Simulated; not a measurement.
# Li3Tb, PBE: a self-consistent calculation at fixed positions

Program: an electronic-structure code (development build), plane waves with its own PAW datasets. The cell is a known structure type with other elements put in, at an estimated volume. It was generated, and needn't be a real material.

## Input

Lengths are in Å, energies in eV and positions fractional. Keys for the starting density, mixing and convergence are left out.

```yaml
crystal:
  lattice:
    - [3.88246144, 0.0, 0.0]
    - [0.0, 3.88246144, 0.0]
    - [0.0, 0.0, 3.88246144]
  atoms:
    - { symbol: Li, position: [0.0, 0.5, 0.5] }
    - { symbol: Li, position: [0.5, 0.0, 0.5] }
    - { symbol: Li, position: [0.5, 0.5, 0.0] }
    - { symbol: Tb, position: [0.0, 0.0, 0.0], spin: 6, spin_axis: [1.0, 0.0, 0.0] }
kpoints:
  mp_grid: { grid: [5, 5, 5], shift: [0.5, 0.5, 0.5] }
magnetization:
  noncollinear: true
  spin_orbit: false
  spin_spiral: { q: [0.166667, 0.0, 0.0] }
scf:
  occupations: { method: gaussian, width: 0.1669 }
hamiltonian:
  pseudopotentials: { kind: paw }
  xc: pbe
basis:
  ecutwfc: 420
```

## Result

- Free energy: -10554.8724 eV per cell, -2638.7181 eV per atom (its zero depends on the PAW datasets)
- Energy extrapolated to zero smearing: -10554.8281 eV per cell
- Valence electrons: 28
- k-points at the start of the run: 18
- Spin: spinor wavefunctions

Electrons near each atom are the smooth valence density's integral over a sphere (radii in Å: Li 1.40, Tb 1.40). The spheres may overlap, only waves up to 11 Å⁻¹ are summed, and the values aren't ionic charges. The spin moments are the program's own, under a smooth weight round each atom that overlaps its neighbours', so an atom can show some of a neighbour's spin and they needn't add up to the total. Each is in the spiral's frame at its atom.

| Atom | Electrons | Spin moment (x, y, z), μB |
|---|---|---|
| Li 1 | 3.07 | 0.23, 0.00, 0.00 |
| Li 2 | 3.07 | 0.22, 0.00, 0.00 |
| Li 3 | 3.07 | 0.22, 0.00, 0.00 |
| Tb 4 | 17.03 | 6.08, 0.00, 0.00 |

Long-wave Fourier components of the smooth valence density, as its integral over the cell times exp(-iG·r), in electrons:

| h k l | d, Å | Re | Im |
|---|---|---|---|
| 0 0 1 | 3.882 | 11.5 | 0.00 |
| 0 1 0 | 3.882 | 11.5 | 0.00 |
| 1 0 0 | 3.882 | 11.5 | 0.00 |
| 0 1 1 | 2.745 | 8.97 | 0.00 |
| 0 1 -1 | 2.745 | 8.97 | 0.00 |
| 1 0 1 | 2.745 | 8.98 | 0.00 |
| 1 0 -1 | 2.745 | 8.98 | 0.00 |
| 1 1 0 | 2.745 | 8.98 | 0.00 |
| 1 -1 0 | 2.745 | 8.98 | 0.00 |
| 1 1 1 | 2.241 | 13.4 | 0.00 |
| 1 1 -1 | 2.241 | 13.4 | 0.00 |
| 1 -1 1 | 2.241 | 13.4 | 0.00 |
| 1 -1 -1 | 2.241 | 13.4 | 0.00 |
| 0 0 2 | 1.941 | 11.8 | 0.00 |

This state isn't known to be the ground state. An open f shell has many self-consistent states, and a run often ends in a higher one.
